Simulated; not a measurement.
# Fe2SnAl, PBE with spin-orbit coupling: a self-consistent calculation at fixed positions

Program: an electronic-structure code (development build), plane waves with its own PAW datasets. The cell is a known structure type with other elements put in, at an estimated volume, with no exact symmetry. It was generated, and needn't be a real material.

## Input

Lengths are in Å, energies in eV and positions fractional. Keys for the starting density, mixing and convergence are left out.

```yaml
crystal:
  lattice:
    - [3.89002424, -0.09821479, -0.1673912]
    - [0.05940252, 3.90201843, 0.17497168]
    - [-0.0333565, -0.09100921, 3.87818251]
  atoms:
    - { symbol: Fe, position: [0.003737941, 0.002480993, 0.013013587], spin: 3.94, spin_axis: [0.64131, 0.09157, 0.7618] }
    - { symbol: Fe, position: [0.972452502, 0.492765626, 0.494211329], spin: 3.94, spin_axis: [0.32592, -0.30856, -0.89362] }
    - { symbol: Sn, position: [0.509972592, 0.008082601, 0.494980998] }
    - { symbol: Al, position: [0.504715993, 0.494811743, 0.000904245] }
kpoints:
  mp_grid: { grid: [5, 5, 5], shift: [0.0, 0.0, 0.5] }
magnetization:
  noncollinear: true
  spin_orbit: true
scf:
  occupations: { method: fermi_dirac }
hamiltonian:
  pseudopotentials: { kind: paw_fr }
  xc: pbe
basis:
  ecutwfc: 420
```

## Result

The moments were held by a constraint that the input above leaves out: spin_locking {"lock_directions": true}.

- Free energy: -15524.6163 eV per cell, -3881.1541 eV per atom (its zero depends on the PAW datasets)
- Energy extrapolated to zero smearing: -15524.5382 eV per cell
- Valence electrons: 49
- k-points at the start of the run: 125
- Spin: spinor wavefunctions
- Total spin moment of the cell: about (1.7, -0.4, -0.2) μB

Electrons near each atom are the smooth valence density's integral over a sphere (radii in Å: Fe 1.40, Sn 1.40, Al 1.40). The spheres may overlap, only waves up to 11 Å⁻¹ are summed, and the values aren't ionic charges. The spin moments are the program's own, under a smooth weight round each atom that overlaps its neighbours', so an atom can show some of a neighbour's spin and they needn't add up to the total.

| Atom | Electrons | Spin moment (x, y, z), μB |
|---|---|---|
| Fe 1 | 15.67 | 1.16, 0.16, 1.35 |
| Fe 2 | 15.69 | 0.57, -0.53, -1.52 |
| Sn 3 | 12.60 | -0.01, 0.00, 0.00 |
| Al 4 | 2.31 | -0.03, 0.01, 0.00 |

Long-wave Fourier components of the smooth valence density, as its integral over the cell times exp(-iG·r), in electrons:

| h k l | d, Å | Re | Im |
|---|---|---|---|
| 0 1 0 | 3.905 | 8.72 | -1.35 |
| 1 0 0 | 3.890 | 14.8 | 2.60 |
| 0 0 1 | 3.873 | -8.74 | -1.87 |
| 1 0 -1 | 2.817 | 7.41 | -1.60 |
| 0 1 1 | 2.779 | 13.8 | -0.03 |
| 1 -1 0 | 2.771 | -7.19 | -1.44 |
| 1 1 0 | 2.741 | -6.92 | -1.97 |
| 0 1 -1 | 2.722 | 13.8 | 1.41 |
| 1 0 1 | 2.678 | 7.27 | -3.59 |
| 1 -1 -1 | 2.310 | 25.3 | 1.32 |
| 1 1 -1 | 2.260 | 24.6 | 1.24 |
| 1 1 1 | 2.215 | 23.8 | 0.73 |
| 1 -1 1 | 2.201 | 23.9 | 0.80 |
| 0 2 0 | 1.953 | 21.2 | -0.02 |
